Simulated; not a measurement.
# S8EuCr6, r2SCAN +U: a self-consistent calculation at fixed positions

Program: an electronic-structure code (development build), plane waves with its own PAW datasets. The cell is a known structure type with other elements put in, then strained and with its atoms displaced. It was generated, and needn't be a real material.

## Input

Lengths are in Å, energies in eV and positions fractional. Keys for the starting density, mixing and convergence are left out.

```yaml
crystal:
  lattice:
    - [6.500693, -0.004518, -0.003587]
    - [0.116765, 6.455365, 0.008081]
    - [0.117614, 0.126295, 6.441073]
  atoms:
    - { symbol: S, position: [0.191394, 0.302222, 0.252335] }
    - { symbol: S, position: [0.740494, 0.748535, 0.753631] }
    - { symbol: Eu, position: [0.969501, 0.020178, 0.99719] }
    - { symbol: S, position: [0.282309, 0.111259, 0.740547] }
    - { symbol: S, position: [0.781879, 0.411298, 0.081637] }
    - { symbol: S, position: [0.144104, 0.766258, 0.431746] }
    - { symbol: S, position: [0.600111, 0.884336, 0.238812] }
    - { symbol: S, position: [0.269523, 0.645288, 0.876651] }
    - { symbol: S, position: [0.885381, 0.213482, 0.628825] }
    - { symbol: Cr, position: [0.226403, 0.368664, 0.547241] }
    - { symbol: Cr, position: [0.5658, 0.216506, 0.376465] }
    - { symbol: Cr, position: [0.424241, 0.552561, 0.264274] }
    - { symbol: Cr, position: [0.721617, 0.603584, 0.396236] }
    - { symbol: Cr, position: [0.441355, 0.791632, 0.594514] }
    - { symbol: Cr, position: [0.610737, 0.421561, 0.724533] }
kpoints:
  mp_grid: { grid: [3, 3, 3], shift: [0.5, 0.0, 0.5] }
magnetization:
  spin_polarized: false
scf:
  occupations: { method: fermi_dirac }
hamiltonian:
  pseudopotentials: { kind: paw }
  xc: r2scan
  hubbard:
    projectors: all-electron-ortho-atomic
    sites:
      - { species: Cr, l: d, u: 7.05, j: 0.51 }
      - { species: Eu, l: f, u: 5.91, j: 0.66 }
basis:
  ecutwfc: 500
```

## Result

- Free energy: -36285.9163 eV per cell, -2419.0611 eV per atom (its zero depends on the PAW datasets)
- Energy extrapolated to zero smearing: -36285.8423 eV per cell
- Valence electrons: 149
- k-points at the start of the run: 14
- Spin: not polarised

Electrons near each atom are the smooth valence density's integral over a sphere (radii in Å: S 1.32, Eu 1.40, Cr 1.40). The spheres may overlap, only waves up to 11 Å⁻¹ are summed, and the values aren't ionic charges.

| Atom | Electrons |
|---|---|
| S 1 | 5.79 |
| S 2 | 5.56 |
| Eu 3 | 14.53 |
| S 4 | 5.59 |
| S 5 | 5.41 |
| S 6 | 5.43 |
| S 7 | 5.64 |
| S 8 | 5.35 |
| S 9 | 5.48 |
| Cr 10 | 14.07 |
| Cr 11 | 13.21 |
| Cr 12 | 13.74 |
| Cr 13 | 13.73 |
| Cr 14 | 13.80 |
| Cr 15 | 13.35 |

Eigenvalues of the Hubbard occupation matrices (for one spin):

- Eu 3 4f: 0.01 0.01 0.01 0.04 1.00 1.00 1.00
- Cr 10 3d: 0.14 0.15 0.49 0.74 0.96
- Cr 11 3d: 0.11 0.12 0.19 0.96 0.97
- Cr 12 3d: 0.12 0.18 0.28 0.91 0.94
- Cr 13 3d: 0.11 0.18 0.27 0.92 0.94
- Cr 14 3d: 0.07 0.15 0.39 0.89 0.96
- Cr 15 3d: 0.10 0.14 0.23 0.93 0.97

Long-wave Fourier components of the smooth valence density, as its integral over the cell times exp(-iG·r), in electrons:

| h k l | d, Å | Re | Im |
|---|---|---|---|
| 1 0 0 | 6.499 | -26.6 | 3.03 |
| 0 1 0 | 6.454 | -21.1 | -3.49 |
| 0 0 1 | 6.441 | -30.1 | -2.89 |
| 1 1 0 | 4.619 | 20.2 | -9.40 |
| 1 0 1 | 4.615 | 29.7 | 12.2 |
| 0 1 1 | 4.607 | 19.8 | 6.41 |
| 1 -1 0 | 4.541 | 23.9 | 6.89 |
| 1 0 -1 | 4.536 | 23.4 | -0.08 |
| 0 1 -1 | 4.512 | 19.3 | -5.91 |
| 1 1 1 | 3.803 | 27.5 | 4.83 |
| 1 -1 -1 | 3.716 | 3.45 | 3.85 |
| 1 -1 1 | 3.707 | 7.48 | -1.43 |
| 1 1 -1 | 3.706 | 5.82 | -0.31 |
| 2 0 0 | 3.249 | -0.95 | -6.82 |

This state isn't known to be the ground state.
